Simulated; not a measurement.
# Zn4Si2O8, PBE: a self-consistent calculation at fixed positions

Program: an electronic-structure code (development build), plane waves with its own PAW datasets. The cell is a known structure type with other elements put in, then strained and with its atoms displaced. It was generated, and needn't be a real material.

## Input

Lengths are in Å, energies in eV and positions fractional. Keys for the starting density, mixing and convergence are left out.

```yaml
crystal:
  lattice:
    - [-0.001429, 4.261519, 4.243955]
    - [4.234284, 0.001304, 4.241222]
    - [4.230334, 4.254835, 0.005255]
  atoms:
    - { symbol: Zn, position: [0.498488, 0.502423, 0.498698] }
    - { symbol: Zn, position: [0.999865, 0.497624, 0.503152] }
    - { symbol: Zn, position: [0.501565, 0.498699, 0.999001] }
    - { symbol: Zn, position: [0.504129, 0.998336, 0.505041] }
    - { symbol: Si, position: [0.865084, 0.874689, 0.879559] }
    - { symbol: Si, position: [0.123823, 0.127119, 0.126798] }
    - { symbol: O, position: [0.250504, 0.248213, 0.250576] }
    - { symbol: O, position: [0.247146, 0.756314, 0.74593] }
    - { symbol: O, position: [0.255246, 0.24166, 0.753933] }
    - { symbol: O, position: [0.755082, 0.251855, 0.752745] }
    - { symbol: O, position: [0.751699, 0.251875, 0.250455] }
    - { symbol: O, position: [0.745936, 0.753815, 0.742018] }
    - { symbol: O, position: [0.249404, 0.739082, 0.253178] }
    - { symbol: O, position: [0.749264, 0.745601, 0.250793] }
kpoints:
  mp_grid: { grid: [4, 4, 4], shift: [0.0, 0.0, 0.0] }
magnetization:
  spin_polarized: false
scf:
  occupations: { method: fermi_dirac }
  lower_state_search: "off"
hamiltonian:
  pseudopotentials: { kind: paw }
  xc: pbe
basis:
  ecutwfc: 420
```

## Result

- Free energy: -19091.3800 eV per cell, -1363.6700 eV per atom (its zero depends on the PAW datasets)
- Energy extrapolated to zero smearing: -19091.3799 eV per cell
- Valence electrons: 104
- k-points at the start of the run: 36
- Spin: not polarised

Electrons near each atom are the smooth valence density's integral over a sphere (radii in Å: Zn 1.40, Si 1.40, O 0.95). The spheres may overlap, only waves up to 11 Å⁻¹ are summed, and the values aren't ionic charges.

| Atom | Electrons |
|---|---|
| Zn 1 | 11.47 |
| Zn 2 | 11.50 |
| Zn 3 | 11.48 |
| Zn 4 | 11.52 |
| Si 5 | 4.27 |
| Si 6 | 4.33 |
| O 7 | 5.70 |
| O 8 | 5.67 |
| O 9 | 5.70 |
| O 10 | 5.69 |
| O 11 | 5.70 |
| O 12 | 5.71 |
| O 13 | 5.68 |
| O 14 | 5.70 |

Long-wave Fourier components of the smooth valence density, as the integral over the cell of the density times exp(-iG·r), in electrons:

| h k l | d, Å | Re | Im |
|---|---|---|---|
| 1 0 0 | 4.904 | -17.3 | 0.34 |
| 1 1 1 | 4.902 | 17.7 | -0.50 |
| 0 1 0 | 4.900 | -17.2 | -0.01 |
| 0 0 1 | 4.894 | -17.5 | 0.43 |
| 1 0 1 | 4.258 | -0.06 | -0.34 |
| 1 1 0 | 4.240 | -0.11 | -0.48 |
| 0 1 1 | 4.233 | 0.00 | 0.29 |
| 2 1 1 | 3.007 | -1.47 | 1.15 |
| 1 -1 0 | 3.004 | 1.52 | 0.35 |
| 0 1 -1 | 3.002 | 1.52 | -1.78 |
| 1 1 2 | 3.000 | -1.47 | 1.70 |
| 1 2 1 | 2.997 | -1.54 | -0.32 |
| 1 0 -1 | 2.995 | 1.48 | 0.11 |
| 2 0 1 | 2.567 | -16.0 | 0.50 |

This state isn't known to be the ground state.
